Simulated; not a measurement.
# Mn4Cl8, revPBE: a self-consistent calculation at fixed positions

Program: an electronic-structure code (development build), plane waves with its own PAW datasets. The cell is a known structure type with other elements put in, at an estimated volume. It was generated, and needn't be a real material.

## Input

Lengths are in Å, energies in eV and positions fractional. Keys for the starting density, mixing and convergence are left out.

```yaml
crystal:
  lattice:
    - [12.14692028, 0.0, 0.0]
    - [0.0, 3.75119702, 0.0]
    - [0.0, 0.0, 5.92308807]
  atoms:
    - { symbol: Mn, position: [0.1332, 0.25, 0.0258] }
    - { symbol: Mn, position: [0.3668, 0.75, 0.5258] }
    - { symbol: Mn, position: [0.6332, 0.25, 0.4742] }
    - { symbol: Mn, position: [0.8668, 0.75, 0.9742] }
    - { symbol: Cl, position: [0.9655, 0.25, 0.7838] }
    - { symbol: Cl, position: [0.5345, 0.75, 0.2838] }
    - { symbol: Cl, position: [0.4655, 0.25, 0.7162] }
    - { symbol: Cl, position: [0.0345, 0.75, 0.2162] }
    - { symbol: Cl, position: [0.2796, 0.25, 0.3201] }
    - { symbol: Cl, position: [0.2204, 0.75, 0.8201] }
    - { symbol: Cl, position: [0.7796, 0.25, 0.1799] }
    - { symbol: Cl, position: [0.7204, 0.75, 0.6799] }
kpoints:
  mp_grid: { grid: [2, 5, 3], shift: [0.5, 0.5, 0.5] }
magnetization:
  spin_polarized: false
scf:
  occupations: { method: gaussian, width: 0.0297 }
  lower_state_search: "off"
hamiltonian:
  pseudopotentials: { kind: paw }
  xc: revpbe
basis:
  ecutwfc: 420
```

## Result

- Free energy: -24269.1918 eV per cell, -2022.4327 eV per atom (its zero depends on the PAW datasets)
- Energy extrapolated to zero smearing: -24269.1813 eV per cell
- Valence electrons: 116
- k-points at the start of the run: 6
- Spin: not polarised

Electrons near each atom are the smooth valence density's integral over a sphere (radii in Å: Mn 1.40, Cl 1.28). The spheres may overlap, only waves up to 11 Å⁻¹ are summed, and the values aren't ionic charges.

| Atom | Electrons |
|---|---|
| Mn 1 | 14.16 |
| Mn 2 | 14.16 |
| Mn 3 | 14.16 |
| Mn 4 | 14.16 |
| Cl 5 | 6.21 |
| Cl 6 | 6.21 |
| Cl 7 | 6.21 |
| Cl 8 | 6.21 |
| Cl 9 | 6.22 |
| Cl 10 | 6.22 |
| Cl 11 | 6.22 |
| Cl 12 | 6.22 |

Long-wave Fourier components of the smooth valence density, as its integral over the cell times exp(-iG·r), in electrons:

| h k l | d, Å | Re | Im |
|---|---|---|---|
| 2 0 0 | 6.074 | -6.06 | 0.00 |
| 1 0 1 | 5.324 | 40.8 | 0.00 |
| 1 0 -1 | 5.324 | 40.8 | 0.00 |
| 2 0 1 | 4.240 | -9.37 | 0.00 |
| 2 0 -1 | 4.240 | 9.37 | 0.00 |
| 3 0 1 | 3.343 | -35.8 | 0.00 |
| 3 0 -1 | 3.343 | -35.8 | 0.00 |
| 2 1 0 | 3.192 | -30.8 | 0.00 |
| 2 -1 0 | 3.192 | 30.8 | 0.00 |
| 0 1 1 | 3.169 | -5.86 | 0.00 |
| 0 1 -1 | 3.169 | 5.86 | 0.00 |
| 1 1 1 | 3.067 | -24.0 | 0.00 |
| 1 1 -1 | 3.067 | -24.0 | 0.00 |
| 1 -1 1 | 3.067 | 24.0 | 0.00 |

This state isn't known to be the ground state.
